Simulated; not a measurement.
# YIr2Sb2, r2SCAN: a self-consistent calculation at fixed positions

Program: an electronic-structure code (development build), plane waves with its own PAW datasets. The cell is a known structure type with other elements put in, then strained and with its atoms displaced. It was generated, and needn't be a real material.

## Input

Lengths are in Å, energies in eV and positions fractional. Keys for the starting density, mixing and convergence are left out.

```yaml
crystal:
  lattice:
    - [-0.009394, 4.594303, -0.049657]
    - [4.590837, -0.009394, -0.016295]
    - [2.309814, 2.350637, -5.461901]
  atoms:
    - { symbol: "Y", position: [0.986141, 0.013021, 0.013088] }
    - { symbol: Ir, position: [0.749752, 0.279649, 0.481612] }
    - { symbol: Ir, position: [0.276824, 0.745716, 0.497717] }
    - { symbol: Sb, position: [0.40065, 0.375227, 0.237597] }
    - { symbol: Sb, position: [0.59935, 0.636868, 0.779413] }
kpoints:
  mp_grid: { grid: [4, 4, 4], shift: [0.0, 0.5, 0.0] }
magnetization:
  spin_polarized: false
scf:
  occupations: { method: fermi_dirac }
  lower_state_search: "off"
hamiltonian:
  pseudopotentials: { kind: paw }
  xc: r2scan
basis:
  ecutwfc: 500
```

## Result

- Free energy: -40756.2151 eV per cell, -8151.2430 eV per atom (its zero depends on the PAW datasets)
- Energy extrapolated to zero smearing: -40756.1594 eV per cell
- Valence electrons: 75
- k-points at the start of the run: 32
- Spin: not polarised

Electrons near each atom are the smooth valence density's integral over a sphere (radii in Å: Y 1.40, Ir 1.40, Sb 1.40). The spheres may overlap, only waves up to 11 Å⁻¹ are summed, and the values aren't ionic charges.

| Atom | Electrons |
|---|---|
| Y 1 | 8.65 |
| Ir 2 | 15.90 |
| Ir 3 | 15.89 |
| Sb 4 | 13.42 |
| Sb 5 | 13.32 |

Long-wave Fourier components of the smooth valence density, as its integral over the cell times exp(-iG·r), in electrons:

| h k l | d, Å | Re | Im |
|---|---|---|---|
| 0 0 1 | 5.428 | -17.1 | -2.74 |
| 1 0 1 | 4.263 | -4.64 | 0.77 |
| 0 1 1 | 4.239 | -9.66 | 0.45 |
| 0 1 0 | 4.217 | -10.8 | 0.23 |
| 1 0 0 | 4.198 | -13.2 | 0.83 |
| 1 -1 0 | 3.254 | 2.79 | 1.75 |
| 1 1 1 | 3.240 | 2.87 | -0.04 |
| 1 0 2 | 2.873 | 12.0 | -1.72 |
| 0 1 2 | 2.852 | 12.4 | -2.34 |
| 0 1 -1 | 2.832 | 18.4 | -0.24 |
| 1 0 -1 | 2.813 | 13.1 | 1.15 |
| 1 1 2 | 2.807 | 25.6 | -1.69 |
| 1 -1 1 | 2.804 | 21.7 | 1.56 |
| 1 -1 -1 | 2.778 | 28.1 | 0.39 |

This state isn't known to be the ground state.
